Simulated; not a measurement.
# PdRb2Cl6, r2SCAN: a self-consistent calculation at fixed positions

Program: an electronic-structure code (development build), plane waves with its own PAW datasets. The cell is a known structure type with other elements put in, then strained and with its atoms displaced. It was generated, and needn't be a real material.

## Input

Lengths are in Å, energies in eV and positions fractional. Keys for the starting density, mixing and convergence are left out.

```yaml
crystal:
  lattice:
    - [-0.057876, 4.926454, 5.082583]
    - [4.977189, -0.011124, 5.03583]
    - [4.981999, 4.884511, -0.015933]
  atoms:
    - { symbol: Pd, position: [0.995541, 0.992985, 0.011643] }
    - { symbol: Rb, position: [0.231537, 0.26129, 0.256998] }
    - { symbol: Rb, position: [0.732261, 0.747492, 0.773343] }
    - { symbol: Cl, position: [0.761645, 0.214895, 0.232431] }
    - { symbol: Cl, position: [0.246953, 0.734938, 0.249617] }
    - { symbol: Cl, position: [0.237312, 0.753361, 0.788455] }
    - { symbol: Cl, position: [0.767031, 0.253577, 0.764255] }
    - { symbol: Cl, position: [0.250651, 0.242205, 0.747715] }
    - { symbol: Cl, position: [0.772935, 0.750469, 0.234155] }
kpoints:
  mp_grid: { grid: [3, 3, 3], shift: [0.0, 0.5, 0.5] }
magnetization:
  spin_polarized: false
scf:
  occupations: { method: fermi_dirac }
  lower_state_search: "off"
hamiltonian:
  pseudopotentials: { kind: paw }
  xc: r2scan
basis:
  ecutwfc: 500
```

## Result

- Free energy: -20055.2924 eV per cell, -2228.3658 eV per atom (its zero depends on the PAW datasets)
- Energy extrapolated to zero smearing: -20055.2909 eV per cell
- Valence electrons: 78
- k-points at the start of the run: 14
- Spin: not polarised

Electrons near each atom are the smooth valence density's integral over a sphere (radii in Å: Pd 1.40, Rb 1.40, Cl 1.28). The spheres may overlap, only waves up to 11 Å⁻¹ are summed, and the values aren't ionic charges.

| Atom | Electrons |
|---|---|
| Pd 1 | 17.38 |
| Rb 2 | 7.45 |
| Rb 3 | 7.45 |
| Cl 4 | 6.27 |
| Cl 5 | 6.17 |
| Cl 6 | 6.22 |
| Cl 7 | 6.19 |
| Cl 8 | 6.13 |
| Cl 9 | 6.18 |

Long-wave Fourier components of the smooth valence density, as the integral over the cell of the density times exp(-iG·r), in electrons:

| h k l | d, Å | Re | Im |
|---|---|---|---|
| 1 0 0 | 5.823 | 18.1 | 0.28 |
| 0 0 1 | 5.758 | 19.4 | -1.29 |
| 0 1 0 | 5.752 | 16.0 | 0.82 |
| 1 1 1 | 5.734 | 20.6 | -0.04 |
| 1 1 0 | 5.067 | 12.9 | 1.58 |
| 0 1 1 | 5.008 | 13.4 | 1.59 |
| 1 0 1 | 4.911 | 12.8 | -0.82 |
| 1 0 -1 | 3.584 | 14.3 | 3.97 |
| 1 2 1 | 3.540 | 14.5 | -1.29 |
| 2 1 1 | 3.537 | 14.4 | 3.12 |
| 1 -1 0 | 3.525 | 14.1 | 1.89 |
| 0 1 -1 | 3.516 | 13.8 | 3.16 |
| 1 1 2 | 3.488 | 14.8 | -0.45 |
| 2 1 0 | 3.062 | 12.3 | 1.36 |

This state isn't known to be the ground state.
